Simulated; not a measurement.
# NdBi2O4Br, PBE: a self-consistent calculation at fixed positions

Program: an electronic-structure code (development build), plane waves with its own PAW datasets. The cell is strained, with displaced atoms. It was generated, and needn't be a real material.

## Input

Lengths are in Å, energies in eV and positions fractional. Keys for the starting density, mixing and convergence are left out.

```yaml
crystal:
  lattice:
    - [3.998305, -0.030915, 0.029737]
    - [-0.030915, 3.950425, 0.097081]
    - [0.069801, 0.227878, 9.1538]
  atoms:
    - { symbol: Nd, position: [0.001892, 0.005331, 0.999515] }
    - { symbol: Bi, position: [0.517416, 0.496183, 0.716047] }
    - { symbol: Bi, position: [0.487121, 0.517368, 0.291325] }
    - { symbol: O, position: [0.505147, 0.962643, 0.836573] }
    - { symbol: O, position: [0.02403, 0.507264, 0.842739] }
    - { symbol: O, position: [0.535857, 0.004561, 0.165062] }
    - { symbol: O, position: [0.968545, 0.543761, 0.15638] }
    - { symbol: Br, position: [0.012311, 0.010032, 0.490101] }
kpoints:
  mp_grid: { grid: [5, 5, 2], shift: [0.5, 0.5, 0.5] }
magnetization:
  spin_polarized: true
scf:
  occupations: { method: fermi_dirac }
hamiltonian:
  pseudopotentials: { kind: paw }
  xc: pbe
basis:
  ecutwfc: 420
```

## Result

- Free energy: -37181.7951 eV per cell, -4647.7244 eV per atom (its zero depends on the PAW datasets)
- Energy extrapolated to zero smearing: -37181.7650 eV per cell
- Valence electrons: 75
- k-points at the start of the run: 25
- Spin: collinear
- Total spin moment of the cell: about 2.9 μB

Electrons near each atom are the smooth valence density's integral over a sphere (radii in Å: Nd 1.40, Bi 1.40, O 0.95, Br 1.40). The spheres may overlap, only waves up to 11 Å⁻¹ are summed, and the values aren't ionic charges. The spin moments are the program's own, from other spheres that don't overlap.

| Atom | Electrons | Spin moment, μB |
|---|---|---|
| Nd 1 | 11.54 | 2.81 |
| Bi 2 | 12.67 | 0.00 |
| Bi 3 | 12.64 | 0.00 |
| O 4 | 5.65 | -0.02 |
| O 5 | 5.64 | -0.02 |
| O 6 | 5.64 | -0.02 |
| O 7 | 5.64 | -0.02 |
| Br 8 | 6.08 | 0.00 |

Long-wave Fourier components of the smooth valence density, as its integral over the cell times exp(-iG·r), in electrons:

| h k l | d, Å | Re | Im |
|---|---|---|---|
| 0 0 1 | 9.145 | 12.3 | -0.24 |
| 0 0 2 | 4.572 | -14.2 | 1.56 |
| 1 0 0 | 3.998 | -6.72 | 1.41 |
| 0 1 0 | 3.946 | -6.65 | 2.96 |
| 0 1 1 | 3.691 | 9.43 | 0.51 |
| 1 0 1 | 3.684 | 9.70 | 0.65 |
| 1 0 -1 | 3.642 | 8.58 | 1.29 |
| 0 1 -1 | 3.560 | 7.26 | 1.84 |
| 0 1 2 | 3.064 | 22.4 | -2.37 |
| 0 0 3 | 3.048 | -3.96 | -1.15 |
| 1 0 2 | 3.033 | 27.3 | -1.54 |
| 1 0 -2 | 2.986 | 20.9 | -0.78 |
| 0 1 -2 | 2.917 | 22.3 | -1.46 |
| 1 -1 0 | 2.831 | 6.50 | 0.97 |

This state isn't known to be the ground state. An open f shell has many self-consistent states, and a run often ends in a higher one.
